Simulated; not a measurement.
# PrBi6, r2SCAN: a self-consistent calculation at fixed positions

Program: an electronic-structure code (development build), plane waves with its own PAW datasets. The cell is a known structure type with other elements put in, at an estimated volume. It was generated, and needn't be a real material.

## Input

Lengths are in Å, energies in eV and positions fractional. Keys for the starting density, mixing and convergence are left out.

```yaml
crystal:
  lattice:
    - [6.098907, 0.0, 0.0]
    - [0.0, 6.098907, 0.0]
    - [0.0, 0.0, 6.098907]
  atoms:
    - { symbol: Pr, position: [0.0, 0.0, 0.0] }
    - { symbol: Bi, position: [0.5, 0.5, 0.207] }
    - { symbol: Bi, position: [0.5, 0.5, 0.793] }
    - { symbol: Bi, position: [0.207, 0.5, 0.5] }
    - { symbol: Bi, position: [0.793, 0.5, 0.5] }
    - { symbol: Bi, position: [0.5, 0.207, 0.5] }
    - { symbol: Bi, position: [0.5, 0.793, 0.5] }
kpoints:
  mp_grid: { grid: [3, 3, 3], shift: [0.5, 0.5, 0.5] }
magnetization:
  spin_polarized: false
scf:
  occupations: { method: fermi_dirac }
  lower_state_search: standard
hamiltonian:
  pseudopotentials: { kind: paw }
  xc: r2scan
basis:
  ecutwfc: 500
```

## Result

- Free energy: -81382.4646 eV per cell, -11626.0664 eV per atom (its zero depends on the PAW datasets)
- Energy extrapolated to zero smearing: -81382.1835 eV per cell
- Valence electrons: 103
- k-points at the start of the run: 14 (the crystal's symmetry wasn't imposed)
- Spin: not polarised

Electrons near each atom are the smooth valence density's integral over a sphere (radii in Å: Pr 1.40, Bi 1.40). The spheres may overlap, only waves up to 11 Å⁻¹ are summed, and the values aren't ionic charges.

| Atom | Electrons |
|---|---|
| Pr 1 | 10.32 |
| Bi 2 | 13.74 |
| Bi 3 | 13.74 |
| Bi 4 | 13.74 |
| Bi 5 | 13.74 |
| Bi 6 | 13.74 |
| Bi 7 | 13.74 |

Long-wave Fourier components of the smooth valence density, as its integral over the cell times exp(-iG·r), in electrons:

| h k l | d, Å | Re | Im |
|---|---|---|---|
| 0 0 1 | 6.099 | -33.4 | 0.00 |
| 0 1 0 | 6.099 | -33.4 | 0.00 |
| 1 0 0 | 6.099 | -33.4 | 0.00 |
| 0 1 1 | 4.313 | 18.0 | 0.00 |
| 0 1 -1 | 4.313 | 18.0 | 0.00 |
| 1 0 1 | 4.313 | 18.0 | 0.00 |
| 1 0 -1 | 4.313 | 18.0 | 0.00 |
| 1 1 0 | 4.313 | 18.0 | 0.00 |
| 1 -1 0 | 4.313 | 18.0 | 0.00 |
| 1 1 1 | 3.521 | 21.6 | 0.00 |
| 1 1 -1 | 3.521 | 21.5 | 0.00 |
| 1 -1 1 | 3.521 | 21.5 | 0.00 |
| 1 -1 -1 | 3.521 | 21.5 | 0.00 |
| 0 0 2 | 3.050 | 24.3 | 0.00 |

This state isn't known to be the ground state.
